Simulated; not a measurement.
# Lu2Co4, PBE: a self-consistent calculation at fixed positions

Program: an electronic-structure code (development build), plane waves with its own PAW datasets. The cell is strained, with displaced atoms. It was generated, and needn't be a real material.

## Input

Lengths are in Å, energies in eV and positions fractional. Keys for the starting density, mixing and convergence are left out.

```yaml
crystal:
  lattice:
    - [0.050811, 3.725114, 3.604801]
    - [3.648949, 0.094842, 3.560769]
    - [3.771802, 3.803935, -0.028011]
  atoms:
    - { symbol: Lu, position: [0.970722, 0.013844, 0.005098] }
    - { symbol: Lu, position: [0.284439, 0.235163, 0.230747] }
    - { symbol: Co, position: [0.571738, 0.674873, 0.61027] }
    - { symbol: Co, position: [0.105226, 0.639997, 0.625162] }
    - { symbol: Co, position: [0.597713, 0.620646, 0.15611] }
    - { symbol: Co, position: [0.608702, 0.123698, 0.654032] }
kpoints:
  mp_grid: { grid: [4, 4, 4], shift: [0.0, 0.5, 0.0] }
magnetization:
  spin_polarized: false
scf:
  occupations: { method: fermi_dirac }
  lower_state_search: "off"
hamiltonian:
  pseudopotentials: { kind: paw }
  xc: pbe
basis:
  ecutwfc: 420
```

## Result

- Free energy: -49969.9435 eV per cell, -8328.3239 eV per atom (its zero depends on the PAW datasets)
- Energy extrapolated to zero smearing: -49969.7728 eV per cell
- Valence electrons: 118
- k-points at the start of the run: 32
- Spin: not polarised

Electrons near each atom are the smooth valence density's integral over a sphere (radii in Å: Lu 1.40, Co 1.39). The spheres may overlap, only waves up to 11 Å⁻¹ are summed, and the values aren't ionic charges.

| Atom | Electrons |
|---|---|
| Lu 1 | 22.96 |
| Lu 2 | 22.99 |
| Co 3 | 16.65 |
| Co 4 | 16.60 |
| Co 5 | 16.63 |
| Co 6 | 16.64 |

Long-wave Fourier components of the smooth valence density, as the integral over the cell of the density times exp(-iG·r), in electrons:

| h k l | d, Å | Re | Im |
|---|---|---|---|
| 0 0 1 | 4.319 | 1.14 | -1.34 |
| 1 1 1 | 4.274 | -1.88 | 2.60 |
| 1 0 0 | 4.200 | -9.19 | -1.13 |
| 0 1 0 | 4.132 | 5.94 | 2.03 |
| 1 0 1 | 3.714 | 3.14 | 5.94 |
| 0 1 1 | 3.681 | 0.67 | -6.35 |
| 1 1 0 | 3.596 | 1.12 | 4.32 |
| 1 1 2 | 2.678 | 31.8 | -0.41 |
| 1 0 -1 | 2.599 | 30.0 | -1.42 |
| 2 1 1 | 2.590 | 31.4 | -3.98 |
| 0 1 -1 | 2.577 | 30.5 | -11.7 |
| 1 -1 0 | 2.555 | 27.4 | 4.43 |
| 1 2 1 | 2.547 | 31.0 | 3.69 |
| 1 0 2 | 2.261 | 27.9 | 28.5 |

This state isn't known to be the ground state. Spin polarisation was switched off, and a magnetic state may lie much lower.
